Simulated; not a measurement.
# Ta2O5, Hartree-Fock: a self-consistent calculation at fixed positions

Program: an electronic-structure code (development build), plane waves with its own PAW datasets. The cell matches entry 2102124 of the Crystallography Open Database, at 1.000 times its volume per atom.

## Input

Lengths are in Å, energies in eV and positions fractional. Keys for the starting density, mixing and convergence are left out.

```yaml
crystal:
  lattice:
    - [2.6126, 2.34955, 0.0]
    - [2.6126, -2.34955, 0.0]
    - [1.82822, 0.0, -5.56057]
  atoms:
    - { symbol: Ta, position: [0.2172, 0.2172, 0.7304] }
    - { symbol: Ta, position: [0.7828, 0.7828, 0.2696] }
    - { symbol: O, position: [0.353, 0.025, 0.066] }
    - { symbol: O, position: [0.975, 0.647, 0.934] }
    - { symbol: O, position: [0.771, 0.409, 0.677] }
    - { symbol: O, position: [0.591, 0.229, 0.323] }
    - { symbol: O, position: [0.201, 0.799, 0.5] }
kpoints:
  mp_grid: { grid: [4, 4, 2], shift: [0, 0, 0] }
magnetization:
  spin_polarized: false
scf:
  occupations: { method: gaussian, width: 0.1027 }
hamiltonian:
  pseudopotentials: { kind: paw }
  xc: hf
basis:
  ecutwfc: 420
```

## Result

The hybrid ran on the mesh above. Its free energy and density were then corrected to a 5×5×3 mesh, by adding the change that a PBE run showed between the two meshes.

- Free energy: -22410.0736 eV per cell, -3201.4391 eV per atom (its zero depends on the PAW datasets)
- Valence electrons: 56
- k-points at the start of the run: 14
- Spin: not polarised

Electrons near each atom are the smooth valence density's integral over a sphere (radii in Å: Ta 1.40, O 0.95). The spheres may overlap, only waves up to 11 Å⁻¹ are summed, and the values aren't ionic charges.

| Atom | Electrons |
|---|---|
| Ta 1 | 11.68 |
| Ta 2 | 11.68 |
| O 3 | 5.93 |
| O 4 | 5.93 |
| O 5 | 6.17 |
| O 6 | 6.17 |
| O 7 | 5.99 |

Long-wave Fourier components of the smooth valence density, as its integral over the cell times exp(-iG·r), in electrons:

| h k l | d, Å | Re | Im |
|---|---|---|---|
| 0 0 1 | 5.561 | -2.58 | 0.00 |
| 0 1 0 | 3.413 | 2.80 | 0.34 |
| 1 0 0 | 3.413 | 2.80 | -0.34 |
| 0 1 1 | 3.235 | 10.6 | -5.77 |
| 1 0 1 | 3.235 | 10.6 | 5.77 |
| 0 0 2 | 2.780 | -6.01 | 0.00 |
| 0 1 -1 | 2.665 | -6.00 | 7.91 |
| 1 0 -1 | 2.665 | -6.00 | -7.91 |
| 1 1 1 | 2.587 | -1.61 | 0.00 |
| 1 1 0 | 2.482 | -7.23 | 0.00 |
| 0 1 2 | 2.425 | -1.79 | 7.78 |
| 1 0 2 | 2.425 | -1.79 | -7.78 |
| 1 -1 0 | 2.350 | -2.55 | -14.7 |
| 1 1 2 | 2.229 | -4.03 | 0.00 |

This state isn't known to be the ground state.
